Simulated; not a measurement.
# S4Cs2Fe2, PBE: a self-consistent calculation at fixed positions

Program: an electronic-structure code (development build), plane waves with its own PAW datasets. The cell matches entry 1534325 of the Crystallography Open Database, at 1.010 times its volume per atom.

## Input

Lengths are in Å, energies in eV and positions fractional. Keys for the starting density, mixing and convergence are left out.

```yaml
crystal:
  lattice:
    - [0.0, 0.0, 5.438425]
    - [7.154238, 0.0, 0.0]
    - [3.577119, 5.980261, -2.719212]
  atoms:
    - { symbol: S, position: [0.0, 0.244, 0.0] }
    - { symbol: S, position: [0.0, 0.756, 0.0] }
    - { symbol: Cs, position: [0.329, 0.671, 0.658] }
    - { symbol: Cs, position: [0.671, 0.329, 0.342] }
    - { symbol: Fe, position: [0.242, 0.0, 0.0] }
    - { symbol: Fe, position: [0.758, 0.0, 0.0] }
    - { symbol: S, position: [0.651, 0.849, 0.302] }
    - { symbol: S, position: [0.349, 0.151, 0.698] }
kpoints:
  mp_grid: { grid: [4, 3, 3], shift: [0.5, 0.0, 0.0] }
magnetization:
  spin_polarized: false
scf:
  occupations: { method: fermi_dirac }
  lower_state_search: "off"
hamiltonian:
  pseudopotentials: { kind: paw }
  xc: pbe
basis:
  ecutwfc: 420
```

## Result

- Free energy: -23916.6006 eV per cell, -2989.5751 eV per atom (its zero depends on the PAW datasets)
- Energy extrapolated to zero smearing: -23916.4575 eV per cell
- Valence electrons: 74
- k-points at the start of the run: 12
- Spin: not polarised

Electrons near each atom are the smooth valence density's integral over a sphere (radii in Å: S 1.32, Cs 1.40, Fe 1.40). The spheres may overlap, only waves up to 11 Å⁻¹ are summed, and the values aren't ionic charges.

| Atom | Electrons |
|---|---|
| S 1 | 5.36 |
| S 2 | 5.36 |
| Cs 3 | 6.69 |
| Cs 4 | 6.69 |
| Fe 5 | 16.00 |
| Fe 6 | 16.00 |
| S 7 | 5.31 |
| S 8 | 5.31 |

Long-wave Fourier components of the smooth valence density, as its integral over the cell times exp(-iG·r), in electrons:

| h k l | d, Å | Re | Im |
|---|---|---|---|
| 0 1 0 | 6.140 | 29.0 | 0.00 |
| 0 1 1 | 6.140 | 29.0 | 0.00 |
| 0 0 1 | 5.980 | 28.5 | 0.00 |
| 1 0 -1 | 4.951 | -0.35 | 0.00 |
| 1 0 0 | 4.951 | -0.35 | 0.00 |
| 1 1 0 | 4.330 | 3.61 | 0.00 |
| 1 -1 -1 | 4.330 | 3.61 | 0.00 |
| 0 2 1 | 3.577 | 32.7 | 0.00 |
| 1 1 -1 | 3.507 | -0.65 | 0.00 |
| 1 -1 0 | 3.507 | -0.65 | 0.00 |
| 1 -1 -2 | 3.507 | -0.65 | 0.00 |
| 1 1 1 | 3.507 | -0.65 | 0.00 |
| 0 1 2 | 3.483 | 26.2 | 0.00 |
| 0 1 -1 | 3.483 | 26.2 | 0.00 |

This state isn't known to be the ground state.
